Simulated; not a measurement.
# Au3Zn, PBE: a self-consistent calculation at fixed positions

Program: an electronic-structure code (development build), plane waves with its own PAW datasets. The cell is a known structure type with other elements put in, at an estimated volume. It was generated, and needn't be a real material.

## Input

Lengths are in Å, energies in eV and positions fractional. Keys for the starting density, mixing and convergence are left out.

```yaml
crystal:
  lattice:
    - [4.150327, 0.0, 0.0]
    - [0.0, 4.150327, 0.0]
    - [0.0, 0.0, 4.150327]
  atoms:
    - { symbol: Au, position: [0.0, 0.5, 0.5] }
    - { symbol: Au, position: [0.5, 0.0, 0.5] }
    - { symbol: Au, position: [0.5, 0.5, 0.0] }
    - { symbol: Zn, position: [0.0, 0.0, 0.0] }
kpoints:
  mp_grid: { grid: [4, 4, 4], shift: [0.0, 0.0, 0.0] }
magnetization:
  spin_polarized: false
scf:
  occupations: { method: fermi_dirac }
  lower_state_search: "off"
hamiltonian:
  pseudopotentials: { kind: paw }
  xc: pbe
basis:
  ecutwfc: 420
```

## Result

- Free energy: -42767.5891 eV per cell, -10691.8973 eV per atom (its zero depends on the PAW datasets)
- Energy extrapolated to zero smearing: -42767.5776 eV per cell
- Valence electrons: 69
- k-points at the start of the run: 10
- Spin: not polarised

Electrons near each atom are the smooth valence density's integral over a sphere (radii in Å: Au 1.40, Zn 1.40). The spheres may overlap, only waves up to 11 Å⁻¹ are summed, and the values aren't ionic charges.

| Atom | Electrons |
|---|---|
| Au 1 | 17.80 |
| Au 2 | 17.80 |
| Au 3 | 17.80 |
| Zn 4 | 11.03 |

Long-wave Fourier components of the smooth valence density, as the integral over the cell of the density times exp(-iG·r), in electrons:

| h k l | d, Å | Re | Im |
|---|---|---|---|
| 0 0 1 | 4.150 | -4.86 | 0.00 |
| 0 1 0 | 4.150 | -4.86 | 0.00 |
| 1 0 0 | 4.150 | -4.86 | 0.00 |
| 0 1 1 | 2.935 | -3.18 | 0.00 |
| 0 1 -1 | 2.935 | -3.18 | 0.00 |
| 1 0 1 | 2.935 | -3.18 | 0.00 |
| 1 0 -1 | 2.935 | -3.18 | 0.00 |
| 1 1 0 | 2.935 | -3.18 | 0.00 |
| 1 -1 0 | 2.935 | -3.18 | 0.00 |
| 1 1 1 | 2.396 | 34.9 | 0.00 |
| 1 1 -1 | 2.396 | 34.9 | 0.00 |
| 1 -1 1 | 2.396 | 34.9 | 0.00 |
| 1 -1 -1 | 2.396 | 34.9 | 0.00 |
| 0 0 2 | 2.075 | 29.1 | 0.00 |

This state isn't known to be the ground state.
